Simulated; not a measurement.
# Sr2H2I2, PBE: a self-consistent calculation at fixed positions

Program: an electronic-structure code (development build), plane waves with its own PAW datasets. The cell matches entry 9009184 of the Crystallography Open Database, at 0.986 times its volume per atom.

## Input

Lengths are in Å, energies in eV and positions fractional. Keys for the starting density, mixing and convergence are left out.

```yaml
crystal:
  lattice:
    - [4.349752, 0.0, 0.0]
    - [0.0, 4.349752, 0.0]
    - [0.0, 0.0, 8.408923]
  atoms:
    - { symbol: Sr, position: [0.0, 0.5, 0.2] }
    - { symbol: Sr, position: [0.5, 0.0, 0.8] }
    - { symbol: H, position: [0.0, 0.0, 0.0] }
    - { symbol: H, position: [0.5, 0.5, 0.0] }
    - { symbol: I, position: [0.0, 0.5, 0.7] }
    - { symbol: I, position: [0.5, 0.0, 0.3] }
kpoints:
  mp_grid: { grid: [4, 4, 2], shift: [0.5, 0.5, 0.0] }
magnetization:
  spin_polarized: false
scf:
  occupations: { method: fermi_dirac }
  lower_state_search: "off"
hamiltonian:
  pseudopotentials: { kind: paw }
  xc: pbe
basis:
  ecutwfc: 420
```

## Result

- Free energy: -22151.9575 eV per cell, -3691.9929 eV per atom (its zero depends on the PAW datasets)
- Energy extrapolated to zero smearing: -22151.9575 eV per cell
- Valence electrons: 56
- k-points at the start of the run: 6
- Spin: not polarised

Electrons near each atom are the smooth valence density's integral over a sphere (radii in Å: Sr 1.40, H 0.66, I 1.40). The spheres may overlap, only waves up to 11 Å⁻¹ are summed, and the values aren't ionic charges.

| Atom | Electrons |
|---|---|
| Sr 1 | 8.00 |
| Sr 2 | 8.00 |
| H 3 | 0.61 |
| H 4 | 0.61 |
| I 5 | 15.20 |
| I 6 | 15.20 |

Long-wave Fourier components of the smooth valence density, as its integral over the cell times exp(-iG·r), in electrons:

| h k l | d, Å | Re | Im |
|---|---|---|---|
| 0 0 1 | 8.409 | -2.21 | 0.00 |
| 0 0 2 | 4.205 | -28.9 | 0.00 |
| 0 1 1 | 3.864 | 0.00 | -12.0 |
| 0 1 -1 | 3.864 | 0.00 | 12.0 |
| 1 0 1 | 3.864 | 0.00 | 12.0 |
| 1 0 -1 | 3.864 | 0.00 | -12.0 |
| 1 1 0 | 3.076 | -28.5 | 0.00 |
| 1 -1 0 | 3.076 | -28.5 | 0.00 |
| 0 1 2 | 3.023 | 0.00 | 17.5 |
| 0 1 -2 | 3.023 | 0.00 | -17.5 |
| 1 0 2 | 3.023 | 0.00 | -17.5 |
| 1 0 -2 | 3.023 | 0.00 | 17.5 |
| 1 1 1 | 2.889 | 4.88 | 0.00 |
| 1 1 -1 | 2.889 | 4.88 | 0.00 |

This state isn't known to be the ground state.
